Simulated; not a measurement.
# TiO3H2, a composed functional: a self-consistent calculation at fixed positions

Program: an electronic-structure code (development build), plane waves with its own PAW datasets. The system is an isolated atom, molecule or cluster in a periodic box.

## Input

Lengths are in Å, energies in eV and positions fractional. Keys for the starting density, mixing and convergence are left out.

```yaml
crystal:
  lattice:
    - [14.373136, 0.0, 0.0]
    - [0.0, 14.373136, 0.0]
    - [0.0, 0.0, 14.373136]
  atoms:
    - { symbol: Ti, position: [0.5, 0.5, 0.5], spin: 1 }
    - { symbol: O, position: [0.659607333, 0.5, 0.5] }
    - { symbol: H, position: [0.688132771, 0.5, 0.56122533] }
    - { symbol: O, position: [0.420196333, 0.638224005, 0.5] }
    - { symbol: H, position: [0.405933614, 0.662927759, 0.56122533] }
    - { symbol: O, position: [0.433708093, 0.385179048, 0.5] }
kpoints:
  mp_grid: { grid: [1, 1, 1], shift: [0.0, 0.0, 0.0] }
magnetization:
  spin_polarized: true
scf:
  occupations: { method: fermi_dirac }
hamiltonian:
  pseudopotentials: { kind: paw }
  xc: { exchange: rpw86, correlation: lda }
basis:
  ecutwfc: 420
```

## Result

- Free energy: -4319.3340 eV per cell, -719.8890 eV per atom (its zero depends on the PAW datasets)
- Energy extrapolated to zero smearing: -4319.3194 eV per cell
- Valence electrons: 32
- k-points at the start of the run: 1
- Spin: collinear, with every site's spin moment under 0.01 μB

Electrons near each atom are the smooth valence density's integral over a sphere (radii in Å: Ti 1.40, O 0.95, H 0.66). The spheres may overlap, only waves up to 11 Å⁻¹ are summed, and the values aren't ionic charges.

| Atom | Electrons |
|---|---|
| Ti 1 | 10.54 |
| O 2 | 5.69 |
| H 3 | 1.04 |
| O 4 | 5.69 |
| H 5 | 1.04 |
| O 6 | 5.41 |

Long-wave Fourier components of the smooth valence density, as its integral over the cell times exp(-iG·r), in electrons:

| h k l | d, Å | Re | Im |
|---|---|---|---|
| 0 0 1 | 14.373 | -31.3 | 0.56 |
| 0 1 0 | 14.373 | -27.1 | 1.34 |
| 1 0 0 | 14.373 | -26.5 | 0.04 |
| 0 1 1 | 10.163 | 26.4 | -1.72 |
| 0 1 -1 | 10.163 | 26.8 | -0.85 |
| 1 0 1 | 10.163 | 25.9 | -0.38 |
| 1 0 -1 | 10.163 | 26.0 | 0.34 |
| 1 1 0 | 10.163 | 23.2 | -2.89 |
| 1 -1 0 | 10.163 | 21.3 | -0.94 |
| 1 1 1 | 8.298 | -22.5 | 3.15 |
| 1 1 -1 | 8.298 | -23.1 | 2.41 |
| 1 -1 1 | 8.298 | -20.9 | 1.07 |
| 1 -1 -1 | 8.298 | -20.8 | 0.78 |
| 0 0 2 | 7.187 | 29.5 | -0.99 |

This state isn't known to be the ground state.
